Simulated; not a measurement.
# SU, r2SCAN: a self-consistent calculation at fixed positions

Program: an electronic-structure code (development build), plane waves with its own PAW datasets. The cell matches entry 1537849 of the Crystallography Open Database, at 1.045 times its volume per atom.

## Input

Lengths are in Å, energies in eV and positions fractional. Keys for the starting density, mixing and convergence are left out.

```yaml
crystal:
  lattice:
    - [0.0, 2.77892, 2.77892]
    - [2.77892, 0.0, 2.77892]
    - [2.77892, 2.77892, 0.0]
  atoms:
    - { symbol: S, position: [0.0, 0.0, 0.0] }
    - { symbol: U, position: [0.5, 0.5, 0.5] }
kpoints:
  mp_grid: { grid: [6, 6, 6], shift: [0.0, 0.0, 0.0] }
magnetization:
  spin_polarized: false
scf:
  occupations: { method: fermi_dirac, width: 0.0325 }
  lower_state_search: standard
hamiltonian:
  pseudopotentials: { kind: paw }
  xc: r2scan
basis:
  ecutwfc: 500
```

## Result

- Free energy: -15007.4840 eV per cell, -7503.7420 eV per atom (its zero depends on the PAW datasets)
- Energy extrapolated to zero smearing: -15007.4674 eV per cell
- Valence electrons: 20
- k-points at the start of the run: 16
- Spin: not polarised

Electrons near each atom are the smooth valence density's integral over a sphere (radii in Å: S 1.32, U 1.40). The spheres may overlap, only waves up to 11 Å⁻¹ are summed, and the values aren't ionic charges.

| Atom | Electrons |
|---|---|
| S 1 | 5.64 |
| U 2 | 10.90 |

Long-wave Fourier components of the smooth valence density, as the integral over the cell of the density times exp(-iG·r), in electrons:

| h k l | d, Å | Re | Im |
|---|---|---|---|
| 0 0 1 | 3.209 | -3.12 | 0.00 |
| 0 1 0 | 3.209 | -3.12 | 0.00 |
| 1 0 0 | 3.209 | -3.12 | 0.00 |
| 1 1 1 | 3.209 | -3.12 | 0.00 |
| 0 1 1 | 2.779 | 6.98 | 0.00 |
| 1 0 1 | 2.779 | 6.98 | 0.00 |
| 1 1 0 | 2.779 | 6.98 | 0.00 |
| 1 2 1 | 1.965 | 2.63 | 0.00 |
| 2 1 1 | 1.965 | 2.63 | 0.00 |
| 0 1 -1 | 1.965 | 2.63 | 0.00 |
| 1 0 -1 | 1.965 | 2.63 | 0.00 |
| 1 1 2 | 1.965 | 2.63 | 0.00 |
| 1 -1 0 | 1.965 | 2.63 | 0.00 |
| 0 1 2 | 1.676 | -0.70 | 0.00 |

This state isn't known to be the ground state.
